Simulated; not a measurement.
# Bi4I4, a composed functional: a self-consistent calculation at fixed positions

Program: an electronic-structure code (development build), plane waves with its own PAW datasets. The cell is a known structure type with other elements put in, then strained and with its atoms displaced. It was generated, and needn't be a real material.

## Input

Lengths are in Å, energies in eV and positions fractional. Keys for the starting density, mixing and convergence are left out.

```yaml
crystal:
  lattice:
    - [4.692002, 0.046592, -0.026354]
    - [0.046592, 4.515579, 0.050846]
    - [-0.08318, 0.160485, 14.799888]
  atoms:
    - { symbol: Bi, position: [0.993574, 0.008733, 0.998384] }
    - { symbol: Bi, position: [0.472303, 0.997707, 0.498436] }
    - { symbol: Bi, position: [0.489542, 0.510942, 0.996425] }
    - { symbol: Bi, position: [0.978295, 0.499503, 0.497341] }
    - { symbol: I, position: [0.259018, 0.225119, 0.155329] }
    - { symbol: I, position: [0.240789, 0.273889, 0.653904] }
    - { symbol: I, position: [0.759246, 0.752163, 0.34274] }
    - { symbol: I, position: [0.731693, 0.743981, 0.847563] }
kpoints:
  mp_grid: { grid: [4, 4, 2], shift: [0.5, 0.5, 0.0] }
magnetization:
  spin_polarized: false
scf:
  occupations: { method: fermi_dirac }
  lower_state_search: "off"
hamiltonian:
  pseudopotentials: { kind: paw }
  xc:
    exchange: { pbe: { weight: 1.0, kappa: 0.78, mu: 0.2607 } }
    correlation: pbesol
basis:
  ecutwfc: 420
```

## Result

- Free energy: -80164.4660 eV per cell, -10020.5583 eV per atom (its zero depends on the PAW datasets)
- Energy extrapolated to zero smearing: -80164.4026 eV per cell
- Valence electrons: 128
- k-points at the start of the run: 16
- Spin: not polarised

Electrons near each atom are the smooth valence density's integral over a sphere (radii in Å: Bi 1.40, I 1.40). The spheres may overlap, only waves up to 11 Å⁻¹ are summed, and the values aren't ionic charges.

| Atom | Electrons |
|---|---|
| Bi 1 | 12.85 |
| Bi 2 | 12.83 |
| Bi 3 | 12.88 |
| Bi 4 | 12.90 |
| I 5 | 15.17 |
| I 6 | 15.19 |
| I 7 | 15.19 |
| I 8 | 15.21 |

Long-wave Fourier components of the smooth valence density, as the integral over the cell of the density times exp(-iG·r), in electrons:

| h k l | d, Å | Re | Im |
|---|---|---|---|
| 0 0 1 | 14.796 | 0.29 | -0.29 |
| 0 0 2 | 7.398 | 30.2 | 1.48 |
| 0 0 3 | 4.932 | 0.18 | 1.77 |
| 1 0 0 | 4.691 | -0.66 | -0.78 |
| 0 1 0 | 4.514 | -0.23 | 0.55 |
| 1 0 -1 | 4.487 | -2.43 | 1.35 |
| 1 0 1 | 4.457 | -1.95 | -0.33 |
| 0 1 1 | 4.345 | 2.04 | -3.42 |
| 0 1 -1 | 4.291 | 1.69 | 4.28 |
| 1 0 -2 | 3.983 | 46.2 | 0.12 |
| 1 0 2 | 3.941 | -45.4 | -1.45 |
| 0 1 2 | 3.892 | -45.1 | -0.62 |
| 0 1 -2 | 3.816 | 44.7 | 0.80 |
| 0 0 4 | 3.699 | 3.42 | 2.21 |

This state isn't known to be the ground state.
